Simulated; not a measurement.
# MgPb2F6, PBE: a self-consistent calculation at fixed positions

Program: an electronic-structure code (development build), plane waves with its own PAW datasets. The cell is a known structure type with other elements put in, at an estimated volume. It was generated, and needn't be a real material.

## Input

Lengths are in Å, energies in eV and positions fractional. Keys for the starting density, mixing and convergence are left out.

```yaml
crystal:
  lattice:
    - [0.0, 4.221057, 4.221057]
    - [4.221057, 0.0, 4.221057]
    - [4.221057, 4.221057, 0.0]
  atoms:
    - { symbol: Mg, position: [0.0, 0.0, 0.0] }
    - { symbol: Pb, position: [0.25, 0.25, 0.25] }
    - { symbol: Pb, position: [0.75, 0.75, 0.75] }
    - { symbol: F, position: [0.8, 0.2, 0.2] }
    - { symbol: F, position: [0.2, 0.8, 0.2] }
    - { symbol: F, position: [0.2, 0.8, 0.8] }
    - { symbol: F, position: [0.8, 0.2, 0.8] }
    - { symbol: F, position: [0.2, 0.2, 0.8] }
    - { symbol: F, position: [0.8, 0.8, 0.2] }
kpoints:
  mp_grid: { grid: [4, 4, 4], shift: [0.0, 0.0, 0.0] }
magnetization:
  spin_polarized: false
scf:
  occupations: { method: fermi_dirac, width: 0.0183 }
  lower_state_search: "off"
hamiltonian:
  pseudopotentials: { kind: paw }
  xc: pbe
basis:
  ecutwfc: 420
```

## Result

- Free energy: -30588.1906 eV per cell, -3398.6878 eV per atom (its zero depends on the PAW datasets)
- Energy extrapolated to zero smearing: -30588.1906 eV per cell
- Valence electrons: 80
- k-points at the start of the run: 8
- Spin: not polarised

Electrons near each atom are the smooth valence density's integral over a sphere (radii in Å: Mg 1.40, Pb 1.40, F 0.96). The spheres may overlap, only waves up to 11 Å⁻¹ are summed, and the values aren't ionic charges.

| Atom | Electrons |
|---|---|
| Mg 1 | 14.72 |
| Pb 2 | 11.54 |
| Pb 3 | 11.54 |
| F 4 | 6.75 |
| F 5 | 6.75 |
| F 6 | 6.75 |
| F 7 | 6.75 |
| F 8 | 6.75 |
| F 9 | 6.75 |

Long-wave Fourier components of the smooth valence density, as its integral over the cell times exp(-iG·r), in electrons:

| h k l | d, Å | Re | Im |
|---|---|---|---|
| 0 0 1 | 4.874 | 20.4 | 0.00 |
| 0 1 0 | 4.874 | 20.4 | 0.00 |
| 1 0 0 | 4.874 | 20.4 | 0.00 |
| 1 1 1 | 4.874 | 20.4 | 0.00 |
| 0 1 1 | 4.221 | 4.08 | 0.00 |
| 1 0 1 | 4.221 | 4.08 | 0.00 |
| 1 1 0 | 4.221 | 4.08 | 0.00 |
| 0 1 -1 | 2.985 | 15.1 | 0.00 |
| 1 0 -1 | 2.985 | 15.1 | 0.00 |
| 1 1 2 | 2.985 | 15.1 | 0.00 |
| 1 2 1 | 2.985 | 15.1 | 0.00 |
| 1 -1 0 | 2.985 | 15.1 | 0.00 |
| 2 1 1 | 2.985 | 15.1 | 0.00 |
| 0 1 2 | 2.545 | 4.71 | 0.00 |

This state isn't known to be the ground state.
